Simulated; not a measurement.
# La2S2O2Ag2, a composed functional: a self-consistent calculation at fixed positions

Program: an electronic-structure code (development build), plane waves with its own PAW datasets. The cell matches entry 1509432 of the Crystallography Open Database, at 0.980 times its volume per atom.

## Input

Lengths are in Å, energies in eV and positions fractional. Keys for the starting density, mixing and convergence are left out.

```yaml
crystal:
  lattice:
    - [4.03901265, 0.0, 0.0]
    - [0.0, 4.03901265, 0.0]
    - [0.0, 0.0, 9.00063233]
  atoms:
    - { symbol: La, position: [0.25, 0.25, 0.13612] }
    - { symbol: La, position: [0.75, 0.75, 0.86388] }
    - { symbol: S, position: [0.25, 0.25, 0.69432] }
    - { symbol: S, position: [0.75, 0.75, 0.30568] }
    - { symbol: O, position: [0.75, 0.25, 0.0] }
    - { symbol: O, position: [0.25, 0.75, 0.0] }
    - { symbol: Ag, position: [0.75, 0.25, 0.5] }
    - { symbol: Ag, position: [0.25, 0.75, 0.5] }
kpoints:
  mp_grid: { grid: [5, 5, 2], shift: [0.0, 0.0, 0.5] }
magnetization:
  spin_polarized: false
scf:
  occupations: { method: fermi_dirac }
  lower_state_search: "off"
hamiltonian:
  pseudopotentials: { kind: paw }
  xc: { exchange: pbe, correlation: pbe }
basis:
  ecutwfc: 420
```

## Result

- Free energy: -30631.2658 eV per cell, -3828.9082 eV per atom (its zero depends on the PAW datasets)
- Energy extrapolated to zero smearing: -30631.2657 eV per cell
- Valence electrons: 84
- k-points at the start of the run: 6
- Spin: not polarised

Electrons near each atom are the smooth valence density's integral over a sphere (radii in Å: La 1.40, S 1.32, O 0.95, Ag 1.40). The spheres may overlap, only waves up to 11 Å⁻¹ are summed, and the values aren't ionic charges.

| Atom | Electrons |
|---|---|
| La 1 | 8.29 |
| La 2 | 8.29 |
| S 3 | 5.32 |
| S 4 | 5.32 |
| O 5 | 5.72 |
| O 6 | 5.72 |
| Ag 7 | 18.09 |
| Ag 8 | 18.09 |

Long-wave Fourier components of the smooth valence density, as its integral over the cell times exp(-iG·r), in electrons:

| h k l | d, Å | Re | Im |
|---|---|---|---|
| 0 0 1 | 9.001 | -15.5 | 0.00 |
| 0 0 2 | 4.500 | 33.7 | 0.00 |
| 0 1 1 | 3.685 | -1.51 | 0.00 |
| 0 1 -1 | 3.685 | 1.51 | 0.00 |
| 1 0 1 | 3.685 | -1.51 | 0.00 |
| 1 0 -1 | 3.685 | 1.51 | 0.00 |
| 0 1 2 | 3.006 | -11.5 | 0.00 |
| 0 1 -2 | 3.006 | 11.5 | 0.00 |
| 1 0 2 | 3.006 | -11.5 | 0.00 |
| 1 0 -2 | 3.006 | 11.5 | 0.00 |
| 0 0 3 | 3.000 | -18.4 | 0.00 |
| 1 1 0 | 2.856 | 21.0 | 0.00 |
| 1 -1 0 | 2.856 | -21.0 | 0.00 |
| 1 1 1 | 2.722 | -17.9 | 0.00 |

This state isn't known to be the ground state.
